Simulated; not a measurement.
# V2F4, r2SCAN: a self-consistent calculation at fixed positions

Program: an electronic-structure code (development build), plane waves with its own PAW datasets. The cell is a known structure type with other elements put in, at an estimated volume. It was generated, and needn't be a real material.

## Input

Lengths are in Å, energies in eV and positions fractional. Keys for the starting density, mixing and convergence are left out.

```yaml
crystal:
  lattice:
    - [4.97986946, 0.0, 0.0]
    - [0.0, 4.97986946, 0.0]
    - [0.0, 0.0, 3.27352554]
  atoms:
    - { symbol: V, position: [0.0, 0.0, 0.0], spin: 3.0 }
    - { symbol: V, position: [0.5, 0.5, 0.5], spin: 3.0 }
    - { symbol: F, position: [0.304, 0.304, 0.0] }
    - { symbol: F, position: [0.696, 0.696, 0.0] }
    - { symbol: F, position: [0.804, 0.196, 0.5] }
    - { symbol: F, position: [0.196, 0.804, 0.5] }
kpoints:
  mp_grid: { grid: [4, 4, 6], shift: [0.0, 0.0, 0.5] }
magnetization:
  spin_polarized: true
scf:
  occupations: { method: fermi_dirac, width: 0.0111 }
hamiltonian:
  pseudopotentials: { kind: paw }
  xc: r2scan
basis:
  ecutwfc: 500
```

## Result

- Free energy: -9079.6039 eV per cell, -1513.2673 eV per atom (its zero depends on the PAW datasets)
- Energy extrapolated to zero smearing: -9079.6039 eV per cell
- Valence electrons: 54
- k-points at the start of the run: 18
- Spin: collinear
- Total spin moment of the cell: about 6.0 μB

Electrons near each atom are the smooth valence density's integral over a sphere (radii in Å: V 1.40, F 0.96). The spheres may overlap, only waves up to 11 Å⁻¹ are summed, and the values aren't ionic charges. The spin moments are the program's own, from other spheres that don't overlap.

| Atom | Electrons | Spin moment, μB |
|---|---|---|
| V 1 | 11.98 | 2.34 |
| V 2 | 11.98 | 2.34 |
| F 3 | 6.75 | 0.03 |
| F 4 | 6.75 | 0.03 |
| F 5 | 6.75 | 0.03 |
| F 6 | 6.75 | 0.03 |

Long-wave Fourier components of the smooth valence density, as its integral over the cell times exp(-iG·r), in electrons:

| h k l | d, Å | Re | Im |
|---|---|---|---|
| 1 1 0 | 3.521 | 20.9 | 0.00 |
| 1 -1 0 | 3.521 | 20.9 | 0.00 |
| 0 1 1 | 2.735 | 8.76 | 0.00 |
| 0 1 -1 | 2.735 | 8.76 | 0.00 |
| 1 0 1 | 2.735 | 8.76 | 0.00 |
| 1 0 -1 | 2.735 | 8.76 | 0.00 |
| 0 2 0 | 2.490 | -0.58 | 0.00 |
| 2 0 0 | 2.490 | -0.58 | 0.00 |
| 1 1 1 | 2.397 | -16.9 | 0.00 |
| 1 1 -1 | 2.397 | -16.9 | 0.00 |
| 1 -1 1 | 2.397 | 16.9 | 0.00 |
| 1 -1 -1 | 2.397 | 16.9 | 0.00 |
| 1 2 0 | 2.227 | 10.6 | 0.00 |
| 1 -2 0 | 2.227 | -10.6 | 0.00 |

This state isn't known to be the ground state.
